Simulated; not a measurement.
# La2Se4V2O2, r2SCAN +U: a self-consistent calculation at fixed positions

Program: an electronic-structure code (development build), plane waves with its own PAW datasets. The cell is strained, with displaced atoms. It was generated, and needn't be a real material.

## Input

Lengths are in Å, energies in eV and positions fractional. Keys for the starting density, mixing and convergence are left out.

```yaml
crystal:
  lattice:
    - [0.076752, 3.772951, 0.04015]
    - [5.751193, -1.770806, -0.1172]
    - [0.167831, -0.086612, -8.304294]
  atoms:
    - { symbol: La, position: [0.241701, 0.456237, 0.805232] }
    - { symbol: La, position: [0.744696, 0.518629, 0.191138] }
    - { symbol: Se, position: [0.951776, 0.896498, 0.795257] }
    - { symbol: Se, position: [0.058826, 0.084397, 0.195449] }
    - { symbol: Se, position: [0.607246, 0.219915, 0.529557] }
    - { symbol: Se, position: [0.327667, 0.706146, 0.463733] }
    - { symbol: V, position: [0.500235, 0.046383, 0.983258] }
    - { symbol: V, position: [0.97941, 0.982605, 0.460102] }
    - { symbol: O, position: [0.638248, 0.351124, 0.962137] }
    - { symbol: O, position: [0.34716, 0.654286, 0.078993] }
kpoints:
  mp_grid: { grid: [5, 3, 2], shift: [0.5, 0.5, 0.0] }
magnetization:
  spin_polarized: false
scf:
  occupations: { method: fermi_dirac }
  lower_state_search: "off"
hamiltonian:
  pseudopotentials: { kind: paw }
  xc: r2scan
  hubbard:
    projectors: all-electron-ortho-atomic
    sites: [{ species: V, l: d, u_eff: 5.46 }]
basis:
  ecutwfc: 500
```

## Result

- Free energy: -41417.1024 eV per cell, -4141.7102 eV per atom (its zero depends on the PAW datasets)
- Energy extrapolated to zero smearing: -41417.0990 eV per cell
- Valence electrons: 124
- k-points at the start of the run: 16
- Spin: not polarised

Electrons near each atom are the smooth valence density's integral over a sphere (radii in Å: La 1.40, Se 1.40, V 1.40, O 0.95). The spheres may overlap, only waves up to 11 Å⁻¹ are summed, and the values aren't ionic charges.

| Atom | Electrons |
|---|---|
| La 1 | 8.27 |
| La 2 | 8.53 |
| Se 3 | 15.23 |
| Se 4 | 15.43 |
| Se 5 | 15.30 |
| Se 6 | 15.30 |
| V 7 | 12.51 |
| V 8 | 12.40 |
| O 9 | 5.95 |
| O 10 | 5.77 |

Eigenvalues of the Hubbard occupation matrices (for one spin):

- V 7 3d: 0.10 0.11 0.23 0.30 0.98
- V 8 3d: 0.07 0.12 0.21 0.45 0.96

Long-wave Fourier components of the smooth valence density, as its integral over the cell times exp(-iG·r), in electrons:

| h k l | d, Å | Re | Im |
|---|---|---|---|
| 0 0 1 | 8.299 | -2.73 | -3.52 |
| 0 1 0 | 5.783 | 22.2 | -1.87 |
| 0 1 1 | 4.830 | -5.38 | -4.25 |
| 0 1 -1 | 4.663 | 0.06 | -4.39 |
| 0 0 2 | 4.149 | 19.4 | 4.27 |
| 1 0 0 | 3.628 | 1.76 | -3.01 |
| 1 -1 0 | 3.542 | 4.87 | -4.34 |
| 0 1 2 | 3.433 | -7.87 | -0.56 |
| 1 0 -1 | 3.336 | 3.05 | 3.70 |
| 1 0 1 | 3.313 | -6.13 | -0.62 |
| 0 1 -2 | 3.313 | 12.7 | -7.99 |
| 1 -1 -1 | 3.296 | 1.30 | -1.92 |
| 1 -1 1 | 3.220 | 8.81 | -6.43 |
| 0 2 0 | 2.891 | 7.79 | -10.2 |

This state isn't known to be the ground state.
